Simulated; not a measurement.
# Nb2Ru2, a composed functional: a self-consistent calculation at fixed positions

Program: an electronic-structure code (development build), plane waves with its own PAW datasets. The cell is strained, with displaced atoms. It was generated, and needn't be a real material.

## Input

Lengths are in Å, energies in eV and positions fractional. Keys for the starting density, mixing and convergence are left out.

```yaml
crystal:
  lattice:
    - [5.994758, 0.006447, -0.000426]
    - [0.003224, 2.995444, -0.000434]
    - [-0.00024, -0.000489, 3.378279]
  atoms:
    - { symbol: Nb, position: [0.020464, 0.995482, 0.04074] }
    - { symbol: Nb, position: [0.526426, 0.031746, 0.048446] }
    - { symbol: Ru, position: [0.261483, 0.56664, 0.485305] }
    - { symbol: Ru, position: [0.764352, 0.505538, 0.555428] }
kpoints:
  mp_grid: { grid: [3, 6, 5], shift: [0.5, 0.0, 0.0] }
magnetization:
  spin_polarized: false
scf:
  occupations: { method: fermi_dirac, width: 0.0381 }
  lower_state_search: "off"
hamiltonian:
  pseudopotentials: { kind: paw }
  xc: { exchange: r2scan, correlation: pbesol }
basis:
  ecutwfc: 500
```

## Result

- Free energy: -20938.3394 eV per cell, -5234.5848 eV per atom (its zero depends on the PAW datasets)
- Energy extrapolated to zero smearing: -20938.3262 eV per cell
- Valence electrons: 58
- k-points at the start of the run: 46
- Spin: not polarised

Electrons near each atom are the smooth valence density's integral over a sphere (radii in Å: Nb 1.40, Ru 1.40). The spheres may overlap, only waves up to 11 Å⁻¹ are summed, and the values aren't ionic charges.

| Atom | Electrons |
|---|---|
| Nb 1 | 11.64 |
| Nb 2 | 11.61 |
| Ru 3 | 15.53 |
| Ru 4 | 15.52 |

Long-wave Fourier components of the smooth valence density, as its integral over the cell times exp(-iG·r), in electrons:

| h k l | d, Å | Re | Im |
|---|---|---|---|
| 1 0 0 | 5.995 | 0.31 | 0.38 |
| 0 0 1 | 3.378 | -6.01 | -1.62 |
| 2 0 0 | 2.997 | -6.17 | -0.84 |
| 0 1 0 | 2.995 | -5.15 | 3.17 |
| 1 0 -1 | 2.943 | 4.04 | 0.11 |
| 1 0 1 | 2.943 | -4.04 | 1.42 |
| 1 1 0 | 2.682 | 3.41 | 0.56 |
| 1 -1 0 | 2.677 | -3.53 | -1.64 |
| 2 0 -1 | 2.242 | 22.5 | -0.59 |
| 2 0 1 | 2.242 | 20.4 | -8.72 |
| 0 1 -1 | 2.242 | 21.3 | 0.49 |
| 0 1 1 | 2.241 | 21.3 | -7.97 |
| 2 1 0 | 2.121 | 19.1 | -7.74 |
| 2 -1 0 | 2.116 | 20.3 | -0.88 |

This state isn't known to be the ground state.
